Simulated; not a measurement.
# PbTiO3, r2SCANh: a self-consistent calculation at fixed positions

Program: an electronic-structure code (development build), plane waves with its own PAW datasets. The cell matches entry 9011190 of the Crystallography Open Database, at 0.994 times its volume per atom.

## Input

Lengths are in Å, energies in eV and positions fractional. Keys for the starting density, mixing and convergence are left out.

```yaml
crystal:
  lattice:
    - [3.88770897, 0.0, 0.0]
    - [0.0, 3.88770897, 0.0]
    - [0.0, 0.0, 4.16319233]
  atoms:
    - { symbol: Pb, position: [0.0, 0.0, 0.0], spin: 0.0 }
    - { symbol: Ti, position: [0.5, 0.5, 0.54], spin: 1.0 }
    - { symbol: O, position: [0.5, 0.5, 0.118], spin: 0.0 }
    - { symbol: O, position: [0.5, 0.0, 0.621], spin: 0.0 }
    - { symbol: O, position: [0.0, 0.5, 0.621], spin: 0.0 }
kpoints:
  mp_grid: { grid: [3, 3, 3], shift: [0, 0, 0] }
magnetization:
  spin_polarized: true
scf:
  occupations: { method: fermi_dirac, width: 0.0298 }
hamiltonian:
  pseudopotentials: { kind: paw }
  xc: r2scanh
basis:
  ecutwfc: 500
```

## Result

The hybrid ran on the mesh above. Its free energy and density were then corrected to a 5×5×4 mesh, by adding the change that an r2SCAN run showed between the two meshes.

- Free energy: -16133.7225 eV per cell, -3226.7445 eV per atom (its zero depends on the PAW datasets)
- Valence electrons: 44
- k-points at the start of the run: 6
- Spin: collinear, with every site's spin moment under 0.01 μB

Electrons near each atom are the smooth valence density's integral over a sphere (radii in Å: Pb 1.40, Ti 1.40, O 0.95). The spheres may overlap, only waves up to 11 Å⁻¹ are summed, and the values aren't ionic charges.

| Atom | Electrons |
|---|---|
| Pb 1 | 11.83 |
| Ti 2 | 12.02 |
| O 3 | 5.75 |
| O 4 | 5.77 |
| O 5 | 5.77 |

Long-wave Fourier components of the smooth valence density, as its integral over the cell times exp(-iG·r), in electrons:

| h k l | d, Å | Re | Im |
|---|---|---|---|
| 0 0 1 | 4.163 | -2.57 | 5.80 |
| 0 1 0 | 3.888 | -4.31 | 0.00 |
| 1 0 0 | 3.888 | -4.31 | 0.00 |
| 0 1 1 | 2.841 | 10.5 | 1.24 |
| 0 1 -1 | 2.841 | 10.5 | -1.24 |
| 1 0 1 | 2.841 | 10.5 | 1.24 |
| 1 0 -1 | 2.841 | 10.5 | -1.24 |
| 1 1 0 | 2.749 | 9.13 | 0.00 |
| 1 -1 0 | 2.749 | 9.13 | 0.00 |
| 1 1 1 | 2.294 | 7.89 | -6.13 |
| 1 1 -1 | 2.294 | 7.89 | 6.13 |
| 1 -1 1 | 2.294 | 7.89 | -6.13 |
| 1 -1 -1 | 2.294 | 7.89 | 6.13 |
| 0 0 2 | 2.082 | 9.55 | -12.1 |

This state isn't known to be the ground state. A hybrid can settle in a wrong state on a partly filled d or f shell, so these values are doubtful.
